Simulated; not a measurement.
# KRu2, a composed functional: a self-consistent calculation at fixed positions

Program: an electronic-structure code (development build), plane waves with its own PAW datasets. The cell is a known structure type with other elements put in, then strained and with its atoms displaced. It was generated, and needn't be a real material.

## Input

Lengths are in Å, energies in eV and positions fractional. Keys for the starting density, mixing and convergence are left out.

```yaml
crystal:
  lattice:
    - [-0.005876, 3.228188, 3.195221]
    - [3.048258, 0.041572, 3.147773]
    - [3.079784, 3.212266, 0.010046]
  atoms:
    - { symbol: K, position: [0.984848, 0.007453, 0.01335] }
    - { symbol: Ru, position: [0.250228, 0.240588, 0.265102] }
    - { symbol: Ru, position: [0.730405, 0.743079, 0.761367] }
kpoints:
  mp_grid: { grid: [5, 5, 5], shift: [0.0, 0.0, 0.0] }
magnetization:
  spin_polarized: false
scf:
  occupations: { method: cold, width: 0.2377 }
  lower_state_search: "off"
hamiltonian:
  pseudopotentials: { kind: paw }
  xc: { exchange: slater, correlation: lda }
basis:
  ecutwfc: 420
```

## Result

- Free energy: -13003.8697 eV per cell, -4334.6232 eV per atom (its zero depends on the PAW datasets)
- Energy extrapolated to zero smearing: -13003.8576 eV per cell
- Valence electrons: 41
- k-points at the start of the run: 63
- Spin: not polarised

Electrons near each atom are the smooth valence density's integral over a sphere (radii in Å: K 1.40, Ru 1.40). The spheres may overlap, only waves up to 11 Å⁻¹ are summed, and the values aren't ionic charges.

| Atom | Electrons |
|---|---|
| K 1 | 8.41 |
| Ru 2 | 14.78 |
| Ru 3 | 14.78 |

Long-wave Fourier components of the smooth valence density, as its integral over the cell times exp(-iG·r), in electrons:

| h k l | d, Å | Re | Im |
|---|---|---|---|
| 1 0 0 | 3.655 | 4.40 | 0.47 |
| 1 1 1 | 3.645 | 7.33 | -0.17 |
| 0 0 1 | 3.632 | 5.52 | -0.46 |
| 0 1 0 | 3.583 | 5.92 | -0.26 |
| 1 0 1 | 3.199 | -14.9 | 0.51 |
| 1 1 0 | 3.166 | -14.7 | -1.99 |
| 0 1 1 | 3.067 | -14.5 | -0.04 |
| 2 1 1 | 2.271 | 17.6 | 1.47 |
| 0 1 -1 | 2.230 | 17.2 | 1.98 |
| 1 1 2 | 2.223 | 17.1 | -1.16 |
| 1 0 -1 | 2.216 | 16.9 | 2.57 |
| 1 -1 0 | 2.205 | 16.9 | 0.61 |
| 1 2 1 | 2.189 | 16.8 | 0.80 |
| 2 1 2 | 1.931 | 1.18 | -0.07 |

This state isn't known to be the ground state.
